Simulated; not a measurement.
# Hg2W2F8, PBE: a self-consistent calculation at fixed positions

Program: an electronic-structure code (development build), plane waves with its own PAW datasets. The cell is a known structure type with other elements put in, then strained and with its atoms displaced. It was generated, and needn't be a real material.

## Input

Lengths are in Å, energies in eV and positions fractional. Keys for the starting density, mixing and convergence are left out.

```yaml
crystal:
  lattice:
    - [0.011262, 6.381143, -0.002405]
    - [6.012089, -3.179931, -0.012034]
    - [2.156012, 0.005686, -4.966768]
  atoms:
    - { symbol: Hg, position: [0.510106, 0.51082, 0.989686] }
    - { symbol: Hg, position: [0.981636, 0.485648, 0.522469] }
    - { symbol: W, position: [0.197172, 0.031495, 0.723692] }
    - { symbol: W, position: [0.808143, 0.008461, 0.250321] }
    - { symbol: F, position: [0.193504, 0.193198, 0.966608] }
    - { symbol: F, position: [0.01233, 0.825987, 0.504703] }
    - { symbol: F, position: [0.761102, 0.803227, 0.983176] }
    - { symbol: F, position: [0.993948, 0.193189, 0.475569] }
    - { symbol: F, position: [0.499536, 0.230145, 0.542815] }
    - { symbol: F, position: [0.285128, 0.773739, 0.966143] }
    - { symbol: F, position: [0.506581, 0.772632, 0.430466] }
    - { symbol: F, position: [0.749045, 0.262939, 0.99508] }
kpoints:
  mp_grid: { grid: [3, 3, 4], shift: [0.5, 0.5, 0.0] }
magnetization:
  spin_polarized: false
scf:
  occupations: { method: cold, width: 0.0197 }
  lower_state_search: "off"
hamiltonian:
  pseudopotentials: { kind: paw }
  xc: pbe
total_charge: -1
basis:
  ecutwfc: 420
```

## Result

- Free energy: -54843.6982 eV per cell, -4570.3082 eV per atom (its zero depends on the PAW datasets)
- Energy extrapolated to zero smearing: -54843.6979 eV per cell
- Valence electrons: 125
- k-points at the start of the run: 19
- Spin: not polarised

Electrons near each atom are the smooth valence density's integral over a sphere (radii in Å: Hg 1.40, W 1.40, F 0.96). The spheres may overlap, only waves up to 11 Å⁻¹ are summed, and the values aren't ionic charges.

| Atom | Electrons |
|---|---|
| Hg 1 | 18.92 |
| Hg 2 | 18.73 |
| W 3 | 12.90 |
| W 4 | 12.79 |
| F 5 | 6.75 |
| F 6 | 6.73 |
| F 7 | 6.81 |
| F 8 | 6.77 |
| F 9 | 6.81 |
| F 10 | 6.67 |
| F 11 | 6.78 |
| F 12 | 6.71 |

Long-wave Fourier components of the smooth valence density, as its integral over the cell times exp(-iG·r), in electrons:

| h k l | d, Å | Re | Im |
|---|---|---|---|
| 1 0 0 | 5.530 | 8.81 | 3.44 |
| 1 -1 0 | 5.516 | 11.7 | 2.39 |
| 0 1 0 | 5.515 | -0.48 | -3.43 |
| 0 0 1 | 4.962 | -0.91 | 4.99 |
| 0 1 1 | 4.754 | 0.53 | 0.27 |
| 1 0 1 | 4.130 | -11.3 | 2.61 |
| 1 -1 -1 | 4.120 | 4.28 | 2.58 |
| 1 0 -1 | 3.371 | -43.9 | 0.15 |
| 1 -1 1 | 3.370 | 42.6 | 3.81 |
| 1 1 1 | 3.245 | 35.8 | -4.87 |
| 1 -2 -1 | 3.235 | -37.5 | -2.21 |
| 2 -1 0 | 3.191 | -30.1 | -2.10 |
| 1 1 0 | 3.190 | 9.36 | -9.10 |
| 1 -2 0 | 3.182 | 15.8 | -0.11 |

This state isn't known to be the ground state.
